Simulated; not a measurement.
# Zn4La2, r2SCAN: a self-consistent calculation at fixed positions

Program: an electronic-structure code (development build), plane waves with its own PAW datasets. The cell is strained, with displaced atoms. It was generated, and needn't be a real material.

## Input

Lengths are in Å, energies in eV and positions fractional. Keys for the starting density, mixing and convergence are left out.

```yaml
crystal:
  lattice:
    - [-2.39047, 3.859984, 3.944687]
    - [4.785141, -0.006089, 0.00852]
    - [2.380555, 3.909695, -3.999522]
  atoms:
    - { symbol: Zn, position: [0.232143, 0.168274, 0.917735] }
    - { symbol: Zn, position: [0.589467, 0.146193, 0.287558] }
    - { symbol: Zn, position: [0.765186, 0.830811, 0.083968] }
    - { symbol: Zn, position: [0.398911, 0.823601, 0.722295] }
    - { symbol: La, position: [0.802285, 0.594296, 0.711747] }
    - { symbol: La, position: [0.196302, 0.462066, 0.275213] }
kpoints:
  mp_grid: { grid: [3, 5, 3], shift: [0.0, 0.0, 0.0] }
magnetization:
  spin_polarized: false
scf:
  occupations: { method: cold, width: 0.1968 }
  lower_state_search: "off"
hamiltonian:
  pseudopotentials: { kind: paw }
  xc: r2scan
basis:
  ecutwfc: 500
```

## Result

- Free energy: -25833.8871 eV per cell, -4305.6478 eV per atom (its zero depends on the PAW datasets)
- Energy extrapolated to zero smearing: -25833.8823 eV per cell
- Valence electrons: 70
- k-points at the start of the run: 23
- Spin: not polarised

Electrons near each atom are the smooth valence density's integral over a sphere (radii in Å: Zn 1.40, La 1.40). The spheres may overlap, only waves up to 11 Å⁻¹ are summed, and the values aren't ionic charges.

| Atom | Electrons |
|---|---|
| Zn 1 | 11.20 |
| Zn 2 | 11.19 |
| Zn 3 | 11.18 |
| Zn 4 | 11.22 |
| La 5 | 8.14 |
| La 6 | 8.15 |

Long-wave Fourier components of the smooth valence density, as its integral over the cell times exp(-iG·r), in electrons:

| h k l | d, Å | Re | Im |
|---|---|---|---|
| 0 0 1 | 5.597 | 11.2 | -0.09 |
| 1 0 0 | 5.519 | -10.4 | -0.61 |
| 0 1 0 | 4.106 | 9.02 | 3.03 |
| 1 -1 -1 | 4.094 | 11.3 | -1.91 |
| 1 -1 0 | 4.079 | 1.06 | 1.32 |
| 0 1 1 | 4.070 | -4.09 | -0.86 |
| 1 0 -1 | 3.976 | -5.10 | -1.00 |
| 1 0 1 | 3.885 | 13.9 | -0.41 |
| 0 1 -1 | 2.862 | 15.7 | 0.62 |
| 1 -1 -2 | 2.850 | 15.4 | 0.27 |
| 1 1 0 | 2.838 | -17.5 | 0.75 |
| 1 -1 1 | 2.835 | 19.5 | 1.78 |
| 2 -1 -1 | 2.833 | -15.4 | -0.64 |
| 0 1 2 | 2.825 | 20.9 | -0.84 |

This state isn't known to be the ground state.
